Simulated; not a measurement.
# S4Sc2Cr2, r2SCAN +U: a self-consistent calculation at fixed positions

Program: an electronic-structure code (development build), plane waves with its own PAW datasets. The cell is a known structure type with other elements put in, at an estimated volume. It was generated, and needn't be a real material.

## Input

Lengths are in Å, energies in eV and positions fractional. Keys for the starting density, mixing and convergence are left out.

```yaml
crystal:
  lattice:
    - [1.67987962, 2.90963685, 0.0]
    - [5.03963887, -2.90963685, 0.0]
    - [0.0, -1.93975557, 6.54988794]
  atoms:
    - { symbol: S, position: [0.414, 0.862, 0.828], spin: 0.0 }
    - { symbol: S, position: [0.914, 0.362, 0.828], spin: 0.0 }
    - { symbol: S, position: [0.086, 0.638, 0.172], spin: 0.0 }
    - { symbol: S, position: [0.586, 0.138, 0.172], spin: 0.0 }
    - { symbol: Sc, position: [0.25, 0.25, 0.5], spin: 0.0 }
    - { symbol: Sc, position: [0.75, 0.75, 0.5], spin: 0.0 }
    - { symbol: Cr, position: [0.0, 0.0, 0.0], spin: 3.0 }
    - { symbol: Cr, position: [0.5, 0.5, 0.0], spin: 3.0 }
kpoints:
  mp_grid: { grid: [6, 3, 3], shift: [0.0, 0.5, 0.0] }
magnetization:
  spin_polarized: true
scf:
  occupations: { method: fermi_dirac, width: 0.0254 }
hamiltonian:
  pseudopotentials: { kind: paw }
  xc: r2scan
  hubbard:
    projectors: all-electron-ortho-atomic
    sites: [{ species: Cr, l: d, u_eff: 4.89 }]
basis:
  ecutwfc: 500
```

## Result

- Free energy: -14670.4264 eV per cell, -1833.8033 eV per atom (its zero depends on the PAW datasets)
- Energy extrapolated to zero smearing: -14670.4233 eV per cell
- Valence electrons: 74
- k-points at the start of the run: 28
- Spin: collinear
- Total spin moment of the cell: about 6.1 μB

Electrons near each atom are the smooth valence density's integral over a sphere (radii in Å: S 1.32, Sc 1.40, Cr 1.40). The spheres may overlap, only waves up to 11 Å⁻¹ are summed, and the values aren't ionic charges. The spin moments are the program's own, from other spheres that don't overlap.

| Atom | Electrons | Spin moment, μB |
|---|---|---|
| S 1 | 5.77 | -0.07 |
| S 2 | 5.77 | -0.07 |
| S 3 | 5.77 | -0.07 |
| S 4 | 5.77 | -0.07 |
| Sc 5 | 9.43 | -0.19 |
| Sc 6 | 9.43 | -0.19 |
| Cr 7 | 14.18 | 3.03 |
| Cr 8 | 14.18 | 3.03 |

Long-wave Fourier components of the smooth valence density, as its integral over the cell times exp(-iG·r), in electrons:

| h k l | d, Å | Re | Im |
|---|---|---|---|
| 0 0 1 | 6.550 | 15.9 | 0.00 |
| 0 0 2 | 3.275 | 26.6 | 0.00 |
| 0 2 0 | 2.878 | 4.66 | 0.00 |
| 1 1 0 | 2.878 | 4.62 | 0.00 |
| 1 -1 -1 | 2.878 | 4.61 | 0.00 |
| 1 1 -1 | 2.790 | 20.8 | 0.00 |
| 1 -1 0 | 2.790 | 20.8 | 0.00 |
| 0 2 1 | 2.790 | 20.8 | 0.00 |
| 0 2 -1 | 2.503 | 33.1 | 0.00 |
| 1 1 1 | 2.503 | 32.9 | 0.00 |
| 1 -1 -2 | 2.503 | 33.0 | 0.00 |
| 1 1 -2 | 2.338 | 1.22 | 0.00 |
| 1 -1 1 | 2.338 | 1.21 | 0.00 |
| 0 2 2 | 2.338 | 1.22 | 0.00 |

This state isn't known to be the ground state.
